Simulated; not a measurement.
# O6KVAs4, r2SCAN: a self-consistent calculation at fixed positions

Program: an electronic-structure code (development build), plane waves with its own PAW datasets. The cell is a known structure type with other elements put in, at an estimated volume. It was generated, and needn't be a real material.

## Input

Lengths are in Å, energies in eV and positions fractional. Keys for the starting density, mixing and convergence are left out.

```yaml
crystal:
  lattice:
    - [5.18689088, 0.0, 0.0]
    - [-2.59344595, 4.49198397, 0.0]
    - [0.0, 0.0, 8.76991493]
  atoms:
    - { symbol: O, position: [0.5, 0.0, 0.3136] }
    - { symbol: O, position: [0.5, 0.5, 0.3136] }
    - { symbol: O, position: [0.0, 0.5, 0.3136] }
    - { symbol: O, position: [0.0, 0.5, 0.6864] }
    - { symbol: O, position: [0.5, 0.5, 0.6864] }
    - { symbol: O, position: [0.5, 0.0, 0.6864] }
    - { symbol: K, position: [0.0, 0.0, 0.5] }
    - { symbol: V, position: [0.0, 0.0, 0.0] }
    - { symbol: As, position: [0.3333, 0.6667, 0.20533] }
    - { symbol: As, position: [0.6666, 0.3333, 0.20533] }
    - { symbol: As, position: [0.3333, 0.6667, 0.79467] }
    - { symbol: As, position: [0.6667, 0.3334, 0.79467] }
kpoints:
  mp_grid: { grid: [4, 4, 2], shift: [0.0, 0.0, 0.0] }
magnetization:
  spin_polarized: false
scf:
  occupations: { method: fermi_dirac }
  lower_state_search: "off"
hamiltonian:
  pseudopotentials: { kind: paw }
  xc: r2scan
basis:
  ecutwfc: 500
```

## Result

- Free energy: -27321.9972 eV per cell, -2276.8331 eV per atom (its zero depends on the PAW datasets)
- Energy extrapolated to zero smearing: -27321.8466 eV per cell
- Valence electrons: 118
- k-points at the start of the run: 14
- Spin: not polarised

Electrons near each atom are the smooth valence density's integral over a sphere (radii in Å: O 0.95, K 1.40, V 1.40, As 1.40). The spheres may overlap, only waves up to 11 Å⁻¹ are summed, and the values aren't ionic charges.

| Atom | Electrons |
|---|---|
| O 1 | 5.86 |
| O 2 | 5.86 |
| O 3 | 5.86 |
| O 4 | 5.86 |
| O 5 | 5.86 |
| O 6 | 5.86 |
| K 7 | 7.80 |
| V 8 | 11.54 |
| As 9 | 15.33 |
| As 10 | 15.33 |
| As 11 | 15.33 |
| As 12 | 15.33 |

Long-wave Fourier components of the smooth valence density, as its integral over the cell times exp(-iG·r), in electrons:

| h k l | d, Å | Re | Im |
|---|---|---|---|
| 0 0 1 | 8.770 | 5.99 | 0.00 |
| 1 0 0 | 4.492 | -17.9 | 0.00 |
| 0 1 0 | 4.492 | -17.9 | 0.00 |
| 1 -1 0 | 4.492 | -17.9 | -0.01 |
| 0 0 2 | 4.385 | -45.1 | 0.00 |
| 0 1 1 | 3.998 | 1.02 | 0.00 |
| 0 1 -1 | 3.998 | 1.03 | 0.01 |
| 1 0 1 | 3.998 | 1.02 | 0.00 |
| 1 0 -1 | 3.998 | 1.03 | -0.01 |
| 1 -1 1 | 3.998 | 1.03 | 0.00 |
| 1 -1 -1 | 3.998 | 1.03 | 0.00 |
| 0 1 2 | 3.138 | 37.2 | -0.01 |
| 0 1 -2 | 3.138 | 37.2 | 0.00 |
| 1 0 2 | 3.138 | 37.2 | 0.01 |

This state isn't known to be the ground state.
